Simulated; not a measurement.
# Cl4N4Ti4, r2SCAN: a self-consistent calculation at fixed positions

Program: an electronic-structure code (development build), plane waves with its own PAW datasets. The cell is a slab in vacuum. It was generated, and needn't be a real material.

## Input

Lengths are in Å, energies in eV and positions fractional. Keys for the starting density, mixing and convergence are left out.

```yaml
crystal:
  lattice:
    - [5.042146, 0.0, 0.0]
    - [-0.053484, -7.668118, 0.0]
    - [0.0, 0.0, 20.26485796]
  atoms:
    - { symbol: Cl, position: [0.696333, 0.668899, 0.47013826] }
    - { symbol: Cl, position: [0.308491, 0.678794, 0.5921187] }
    - { symbol: Cl, position: [0.209559, 0.334404, 0.46853726] }
    - { symbol: Cl, position: [0.810991, 0.342629, 0.58903842] }
    - { symbol: "N", position: [0.700638, 0.060719, 0.46751023] }
    - { symbol: "N", position: [0.304052, 0.058795, 0.59227247] }
    - { symbol: "N", position: [0.203813, 0.95924, 0.46648895] }
    - { symbol: "N", position: [0.798581, 0.957077, 0.5903771] }
    - { symbol: Ti, position: [0.89655, 0.903561, 0.40772753] }
    - { symbol: Ti, position: [0.502005, 0.902083, 0.52902466] }
    - { symbol: Ti, position: [0.406295, 0.10029, 0.40776289] }
    - { symbol: Ti, position: [0.017322, 0.105343, 0.52931164] }
kpoints:
  mp_grid: { grid: [4, 3, 1], shift: [0.0, 0.5, 0.0] }
magnetization:
  spin_polarized: false
scf:
  occupations: { method: fermi_dirac }
hamiltonian:
  pseudopotentials: { kind: paw }
  xc: r2scan
basis:
  ecutwfc: 500
```

## Result

- Free energy: -15897.1844 eV per cell, -1324.7654 eV per atom (its zero depends on the PAW datasets)
- Energy extrapolated to zero smearing: -15897.0020 eV per cell
- Valence electrons: 96
- k-points at the start of the run: 7
- Spin: not polarised

Electrons near each atom are the smooth valence density's integral over a sphere (radii in Å: Cl 1.28, N 1.02, Ti 1.40). The spheres may overlap, only waves up to 11 Å⁻¹ are summed, and the values aren't ionic charges.

| Atom | Electrons |
|---|---|
| Cl 1 | 6.26 |
| Cl 2 | 6.15 |
| Cl 3 | 6.28 |
| Cl 4 | 6.12 |
| N 5 | 5.02 |
| N 6 | 4.53 |
| N 7 | 5.10 |
| N 8 | 4.52 |
| Ti 9 | 11.08 |
| Ti 10 | 11.67 |
| Ti 11 | 11.28 |
| Ti 12 | 11.72 |

Long-wave Fourier components of the smooth valence density, as its integral over the cell times exp(-iG·r), in electrons:

| h k l | d, Å | Re | Im |
|---|---|---|---|
| 0 0 1 | 20.265 | -86.2 | -0.14 |
| 0 0 2 | 10.132 | 60.8 | 0.29 |
| 0 1 0 | 7.668 | 40.5 | -1.17 |
| 0 1 1 | 7.172 | -36.6 | -4.42 |
| 0 1 -1 | 7.172 | -36.1 | 6.71 |
| 0 0 3 | 6.755 | -29.3 | -0.56 |
| 0 1 2 | 6.114 | 26.0 | 7.17 |
| 0 1 -2 | 6.114 | 25.3 | -9.24 |
| 0 1 3 | 5.069 | -12.5 | -5.82 |
| 0 1 -3 | 5.069 | -12.0 | 7.43 |
| 0 0 4 | 5.066 | 2.29 | 0.88 |
| 1 0 0 | 5.042 | -1.00 | -0.57 |
| 1 0 1 | 4.893 | 1.32 | 0.74 |
| 1 0 -1 | 4.893 | 0.45 | 0.33 |

This state isn't known to be the ground state.
